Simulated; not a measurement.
# Mg3Rh3Gd3, a composed functional: a self-consistent calculation at fixed positions

Program: an electronic-structure code (development build), plane waves with its own PAW datasets. The cell is a known structure type with other elements put in, at an estimated volume. It was generated, and needn't be a real material.

## Input

Lengths are in Å, energies in eV and positions fractional. Keys for the starting density, mixing and convergence are left out.

```yaml
crystal:
  lattice:
    - [3.651677, 6.32489, 0.0]
    - [-3.651677, 6.32489, 0.0]
    - [0.0, 0.0, 3.985412]
  atoms:
    - { symbol: Mg, position: [0.754, 0.246, 0.5] }
    - { symbol: Mg, position: [0.246, 0.0, 0.5] }
    - { symbol: Mg, position: [0.0, 0.754, 0.5] }
    - { symbol: Rh, position: [0.0, 0.0, 0.0] }
    - { symbol: Rh, position: [0.3333, 0.3334, 0.5] }
    - { symbol: Rh, position: [0.6667, 0.6666, 0.5] }
    - { symbol: Gd, position: [0.4125, 0.5875, 0.0] }
    - { symbol: Gd, position: [0.5875, 0.0, 0.0] }
    - { symbol: Gd, position: [0.0, 0.4125, 0.0] }
kpoints:
  mp_grid: { grid: [3, 3, 5], shift: [0.0, 0.0, 0.5] }
magnetization:
  spin_polarized: false
scf:
  occupations: { method: fermi_dirac, width: 0.1449 }
  lower_state_search: standard
hamiltonian:
  pseudopotentials: { kind: paw }
  xc: { exchange: r2scan, correlation: pbesol }
basis:
  ecutwfc: 500
```

## Result

- Free energy: -53108.1275 eV per cell, -5900.9031 eV per atom (its zero depends on the PAW datasets)
- Energy extrapolated to zero smearing: -53107.7081 eV per cell
- Valence electrons: 135
- k-points at the start of the run: 23 (the crystal's symmetry wasn't imposed)
- Spin: not polarised

Electrons near each atom are the smooth valence density's integral over a sphere (radii in Å: Mg 1.40, Rh 1.40, Gd 1.40). The spheres may overlap, only waves up to 11 Å⁻¹ are summed, and the values aren't ionic charges.

| Atom | Electrons |
|---|---|
| Mg 1 | 9.14 |
| Mg 2 | 9.14 |
| Mg 3 | 9.14 |
| Rh 4 | 16.40 |
| Rh 5 | 16.37 |
| Rh 6 | 16.37 |
| Gd 7 | 15.91 |
| Gd 8 | 15.91 |
| Gd 9 | 15.91 |

Long-wave Fourier components of the smooth valence density, as the integral over the cell of the density times exp(-iG·r), in electrons:

| h k l | d, Å | Re | Im |
|---|---|---|---|
| 0 1 0 | 6.325 | -1.49 | 0.00 |
| 1 0 0 | 6.325 | -1.47 | 0.00 |
| 1 1 0 | 6.325 | -1.47 | 0.00 |
| 0 0 1 | 3.985 | 1.57 | 0.00 |
| 1 -1 0 | 3.652 | 14.8 | 8.54 |
| 1 2 0 | 3.652 | 14.8 | 8.54 |
| 2 1 0 | 3.652 | 14.8 | -8.54 |
| 0 1 1 | 3.372 | 7.69 | 0.00 |
| 0 1 -1 | 3.372 | 7.69 | 0.00 |
| 1 0 1 | 3.372 | 7.67 | 0.00 |
| 1 0 -1 | 3.372 | 7.67 | 0.00 |
| 1 1 1 | 3.372 | 7.67 | 0.00 |
| 1 1 -1 | 3.372 | 7.67 | 0.00 |
| 0 2 0 | 3.162 | 13.7 | 0.00 |

This state isn't known to be the ground state. Spin polarisation was switched off, and a magnetic state may lie much lower.
